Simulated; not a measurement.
# Sb4K2Cu, PBE: a self-consistent calculation at fixed positions

Program: an electronic-structure code (development build), plane waves with its own PAW datasets. The cell is a known structure type with other elements put in, at an estimated volume. It was generated, and needn't be a real material.

## Input

Lengths are in Å, energies in eV and positions fractional. Keys for the starting density, mixing and convergence are left out.

```yaml
crystal:
  lattice:
    - [0.0, 4.778093, 0.0]
    - [4.778093, 0.0, 0.0]
    - [2.389046, 2.389046, -7.333629]
  atoms:
    - { symbol: Sb, position: [0.0, 0.5, 0.0] }
    - { symbol: Sb, position: [0.5, 0.0, 0.0] }
    - { symbol: K, position: [0.3569, 0.3569, 0.2862] }
    - { symbol: K, position: [0.6431, 0.6431, 0.7138] }
    - { symbol: Cu, position: [0.0, 0.0, 0.0] }
    - { symbol: Sb, position: [0.1523, 0.1523, 0.6954] }
    - { symbol: Sb, position: [0.8477, 0.8477, 0.3046] }
kpoints:
  mp_grid: { grid: [4, 4, 3], shift: [0.5, 0.5, 0.0] }
magnetization:
  spin_polarized: false
scf:
  occupations: { method: fermi_dirac, width: 0.0242 }
  lower_state_search: "off"
hamiltonian:
  pseudopotentials: { kind: paw }
  xc: pbe
basis:
  ecutwfc: 420
```

## Result

- Free energy: -35634.6462 eV per cell, -5090.6637 eV per atom (its zero depends on the PAW datasets)
- Energy extrapolated to zero smearing: -35634.6424 eV per cell
- Valence electrons: 97
- k-points at the start of the run: 16
- Spin: not polarised

Electrons near each atom are the smooth valence density's integral over a sphere (radii in Å: Sb 1.40, K 1.40, Cu 1.40). The spheres may overlap, only waves up to 11 Å⁻¹ are summed, and the values aren't ionic charges.

| Atom | Electrons |
|---|---|
| Sb 1 | 13.27 |
| Sb 2 | 13.27 |
| K 3 | 8.00 |
| K 4 | 8.00 |
| Cu 5 | 19.87 |
| Sb 6 | 13.27 |
| Sb 7 | 13.27 |

Long-wave Fourier components of the smooth valence density, as its integral over the cell times exp(-iG·r), in electrons:

| h k l | d, Å | Re | Im |
|---|---|---|---|
| 0 0 1 | 7.334 | 32.3 | 0.00 |
| 0 1 0 | 4.543 | 21.7 | 0.00 |
| 0 1 1 | 4.543 | 21.7 | 0.00 |
| 1 0 0 | 4.543 | 21.7 | 0.00 |
| 1 0 1 | 4.543 | 21.7 | 0.00 |
| 0 0 2 | 3.667 | 9.77 | 0.00 |
| 0 1 2 | 3.417 | 6.48 | 0.00 |
| 0 1 -1 | 3.417 | 6.48 | 0.00 |
| 1 0 2 | 3.417 | 6.48 | 0.00 |
| 1 0 -1 | 3.417 | 6.48 | 0.00 |
| 1 1 1 | 3.379 | 26.5 | 0.00 |
| 1 -1 0 | 3.379 | 26.5 | 0.00 |
| 1 1 0 | 3.069 | -11.7 | 0.00 |
| 1 1 2 | 3.069 | -11.7 | 0.00 |

This state isn't known to be the ground state.
